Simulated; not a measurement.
# Nb4Ba2P8, PBE: a self-consistent calculation at fixed positions

Program: an electronic-structure code (development build), plane waves with its own PAW datasets. The cell is a known structure type with other elements put in, then strained and with its atoms displaced. It was generated, and needn't be a real material.

## Input

Lengths are in Å, energies in eV and positions fractional. Keys for the starting density, mixing and convergence are left out.

```yaml
crystal:
  lattice:
    - [-3.234573, 4.528431, -0.02697]
    - [3.437064, 0.082387, 10.865228]
    - [3.137861, 4.457349, 0.122709]
  atoms:
    - { symbol: Nb, position: [0.243174, 0.589099, 0.988191] }
    - { symbol: Nb, position: [0.950225, 0.924471, 0.299489] }
    - { symbol: Nb, position: [0.716725, 0.429662, 0.084382] }
    - { symbol: Nb, position: [0.052033, 0.070585, 0.762496] }
    - { symbol: Ba, position: [0.068071, 0.237149, 0.166217] }
    - { symbol: Ba, position: [0.886935, 0.765584, 0.853985] }
    - { symbol: P, position: [0.101166, 0.604535, 0.386595] }
    - { symbol: P, position: [0.494586, 0.589278, 0.51139] }
    - { symbol: P, position: [0.521772, 0.909068, 0.425317] }
    - { symbol: P, position: [0.41853, 0.913369, 0.116184] }
    - { symbol: P, position: [0.886079, 0.38855, 0.586028] }
    - { symbol: P, position: [0.504605, 0.434205, 0.489349] }
    - { symbol: P, position: [0.517082, 0.100895, 0.551156] }
    - { symbol: P, position: [0.614519, 0.116315, 0.822414] }
kpoints:
  mp_grid: { grid: [4, 2, 4], shift: [0.5, 0.0, 0.5] }
magnetization:
  spin_polarized: false
scf:
  occupations: { method: fermi_dirac }
  lower_state_search: "off"
hamiltonian:
  pseudopotentials: { kind: paw }
  xc: pbe
basis:
  ecutwfc: 420
```

## Result

- Free energy: -36142.1478 eV per cell, -2581.5820 eV per atom (its zero depends on the PAW datasets)
- Energy extrapolated to zero smearing: -36141.9162 eV per cell
- Valence electrons: 112
- k-points at the start of the run: 16
- Spin: not polarised

Electrons near each atom are the smooth valence density's integral over a sphere (radii in Å: Nb 1.40, Ba 1.40, P 1.39). The spheres may overlap, only waves up to 11 Å⁻¹ are summed, and the values aren't ionic charges.

| Atom | Electrons |
|---|---|
| Nb 1 | 11.58 |
| Nb 2 | 11.55 |
| Nb 3 | 11.45 |
| Nb 4 | 11.39 |
| Ba 5 | 7.47 |
| Ba 6 | 7.46 |
| P 7 | 4.87 |
| P 8 | 5.09 |
| P 9 | 5.18 |
| P 10 | 4.95 |
| P 11 | 4.37 |
| P 12 | 5.49 |
| P 13 | 5.38 |
| P 14 | 5.28 |

Long-wave Fourier components of the smooth valence density, as its integral over the cell times exp(-iG·r), in electrons:

| h k l | d, Å | Re | Im |
|---|---|---|---|
| 0 1 0 | 10.780 | 1.81 | 1.12 |
| 0 2 0 | 5.390 | 20.8 | -1.85 |
| 1 -1 0 | 5.132 | 6.26 | 0.21 |
| 1 0 0 | 5.071 | 14.3 | 2.88 |
| 0 1 1 | 5.057 | -6.64 | 6.06 |
| 0 0 1 | 4.943 | 8.70 | -4.59 |
| 1 0 1 | 4.491 | 8.19 | -2.86 |
| 1 -2 0 | 4.292 | 16.0 | 0.88 |
| 0 2 1 | 4.285 | 17.0 | -6.43 |
| 1 1 0 | 4.188 | 15.2 | 0.86 |
| 1 1 1 | 4.179 | 1.89 | -2.91 |
| 1 -1 1 | 4.113 | -3.74 | 1.82 |
| 0 1 -1 | 4.083 | -11.3 | -3.51 |
| 0 3 0 | 3.593 | -1.49 | 1.37 |

This state isn't known to be the ground state.
